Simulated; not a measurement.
# Bi2O9PbNb2, a composed functional: a self-consistent calculation at fixed positions

Program: an electronic-structure code (development build), plane waves with its own PAW datasets. The cell is strained, with displaced atoms. It was generated, and needn't be a real material.

## Input

Lengths are in Å, energies in eV and positions fractional. Keys for the starting density, mixing and convergence are left out.

```yaml
crystal:
  lattice:
    - [-2.828001, 2.777, -0.040878]
    - [2.704021, -0.313375, 12.965934]
    - [2.841444, 2.790416, -0.09711]
  atoms:
    - { symbol: Bi, position: [0.190451, 0.403607, 0.80141] }
    - { symbol: Bi, position: [0.813365, 0.605333, 0.207085] }
    - { symbol: O, position: [0.230367, 0.504596, 0.209] }
    - { symbol: O, position: [0.502592, 0.004341, 0.518066] }
    - { symbol: Pb, position: [0.964268, 0.006903, 0.985726] }
    - { symbol: O, position: [0.078258, 0.177894, 0.430698] }
    - { symbol: O, position: [0.416926, 0.830043, 0.070096] }
    - { symbol: Nb, position: [0.411701, 0.826478, 0.553725] }
    - { symbol: Nb, position: [0.581191, 0.173173, 0.398635] }
    - { symbol: O, position: [0.353011, 0.656474, 0.702059] }
    - { symbol: O, position: [0.689441, 0.352931, 0.322316] }
    - { symbol: O, position: [0.928448, 0.821714, 0.60228] }
    - { symbol: O, position: [0.57664, 0.172444, 0.916039] }
    - { symbol: O, position: [0.75687, 0.503779, 0.699439] }
kpoints:
  mp_grid: { grid: [5, 2, 5], shift: [0.5, 0.5, 0.5] }
magnetization:
  spin_polarized: false
scf:
  occupations: { method: fermi_dirac }
  lower_state_search: "off"
hamiltonian:
  pseudopotentials: { kind: paw }
  xc: { exchange: { rpw86: 0.15, b88: 0.85 }, correlation: pbe }
basis:
  ecutwfc: 420
```

## Result

- Free energy: -51117.3512 eV per cell, -3651.2394 eV per atom (its zero depends on the PAW datasets)
- Energy extrapolated to zero smearing: -51117.3379 eV per cell
- Valence electrons: 124
- k-points at the start of the run: 25
- Spin: not polarised

Electrons near each atom are the smooth valence density's integral over a sphere (radii in Å: Bi 1.40, O 0.95, Pb 1.40, Nb 1.40). The spheres may overlap, only waves up to 11 Å⁻¹ are summed, and the values aren't ionic charges.

| Atom | Electrons |
|---|---|
| Bi 1 | 12.53 |
| Bi 2 | 12.52 |
| O 3 | 5.61 |
| O 4 | 5.60 |
| Pb 5 | 11.73 |
| O 6 | 5.72 |
| O 7 | 5.72 |
| Nb 8 | 11.66 |
| Nb 9 | 11.65 |
| O 10 | 5.47 |
| O 11 | 5.45 |
| O 12 | 5.72 |
| O 13 | 5.73 |
| O 14 | 5.59 |

Long-wave Fourier components of the smooth valence density, as its integral over the cell times exp(-iG·r), in electrons:

| h k l | d, Å | Re | Im |
|---|---|---|---|
| 0 1 0 | 12.980 | -0.34 | 0.40 |
| 0 2 0 | 6.490 | 6.83 | -2.05 |
| 0 3 0 | 4.327 | -17.0 | -2.22 |
| 0 0 1 | 3.962 | -8.56 | 0.53 |
| 1 -1 0 | 3.929 | -11.2 | 2.13 |
| 1 0 0 | 3.904 | -7.11 | 2.04 |
| 0 1 1 | 3.904 | -8.23 | 0.57 |
| 0 1 -1 | 3.684 | -0.17 | -1.07 |
| 1 -2 0 | 3.632 | -0.32 | 1.28 |
| 1 1 0 | 3.574 | -2.44 | 0.80 |
| 0 2 1 | 3.549 | 0.30 | 0.77 |
| 0 4 0 | 3.245 | -10.2 | -0.42 |
| 0 2 -1 | 3.236 | 25.6 | -2.71 |
| 1 -3 0 | 3.183 | 24.1 | 4.64 |

This state isn't known to be the ground state.
